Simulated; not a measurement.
# N2Th2, PBE with spin-orbit coupling: a self-consistent calculation at fixed positions

Program: an electronic-structure code (development build), plane waves with its own PAW datasets. The cell is a crystal's, with a point defect. It was generated, and needn't be a real material.

## Input

Lengths are in Å, energies in eV and positions fractional. Keys for the starting density, mixing and convergence are left out.

```yaml
crystal:
  lattice:
    - [-0.008766, 4.110456, -0.039724]
    - [4.047238, -0.008766, 0.027278]
    - [1.97365, 2.117231, -6.785889]
  atoms:
    - { symbol: "N", position: [0.245026, 0.752275, 0.500755] }
    - { symbol: "N", position: [0.746323, 0.245881, 0.490606] }
    - { symbol: Th, position: [0.339324, 0.3427, 0.310072] }
    - { symbol: Th, position: [0.665549, 0.655463, 0.674359] }
kpoints:
  mp_grid: { grid: [5, 5, 3], shift: [0.5, 0.5, 0.0] }
magnetization:
  noncollinear: true
  spin_orbit: true
scf:
  occupations: { method: gaussian, width: 0.0976 }
hamiltonian:
  pseudopotentials: { kind: paw_fr }
  xc: pbe
basis:
  ecutwfc: 420
```

## Result

- Free energy: -27386.8172 eV per cell, -6846.7043 eV per atom (its zero depends on the PAW datasets)
- Energy extrapolated to zero smearing: -27386.8140 eV per cell
- Valence electrons: 34
- k-points at the start of the run: 38
- Spin: spinor wavefunctions, with every site's spin moment under 0.01 μB

Electrons near each atom are the smooth valence density's integral over a sphere (radii in Å: N 1.02, Th 1.40). The spheres may overlap, only waves up to 11 Å⁻¹ are summed, and the values aren't ionic charges.

| Atom | Electrons |
|---|---|
| N 1 | 4.94 |
| N 2 | 4.94 |
| Th 3 | 8.58 |
| Th 4 | 8.61 |

Long-wave Fourier components of the smooth valence density, as its integral over the cell times exp(-iG·r), in electrons:

| h k l | d, Å | Re | Im |
|---|---|---|---|
| 0 0 1 | 6.778 | -17.2 | -0.63 |
| 1 0 1 | 3.954 | -6.35 | -0.22 |
| 1 0 0 | 3.912 | -5.92 | 0.10 |
| 0 1 0 | 3.892 | -6.16 | -0.02 |
| 0 1 1 | 3.864 | -6.36 | -0.35 |
| 0 0 2 | 3.389 | 1.80 | -0.18 |
| 1 0 2 | 3.070 | 7.64 | 0.62 |
| 0 1 -1 | 3.035 | 8.04 | -0.34 |
| 1 0 -1 | 3.011 | 7.56 | -0.49 |
| 0 1 2 | 2.995 | 8.33 | 0.83 |
| 1 -1 0 | 2.889 | 0.33 | -0.30 |
| 1 1 1 | 2.878 | 0.32 | -0.13 |
| 1 -1 1 | 2.681 | 4.09 | 0.26 |
| 1 1 2 | 2.653 | 3.87 | 0.34 |

This state isn't known to be the ground state.
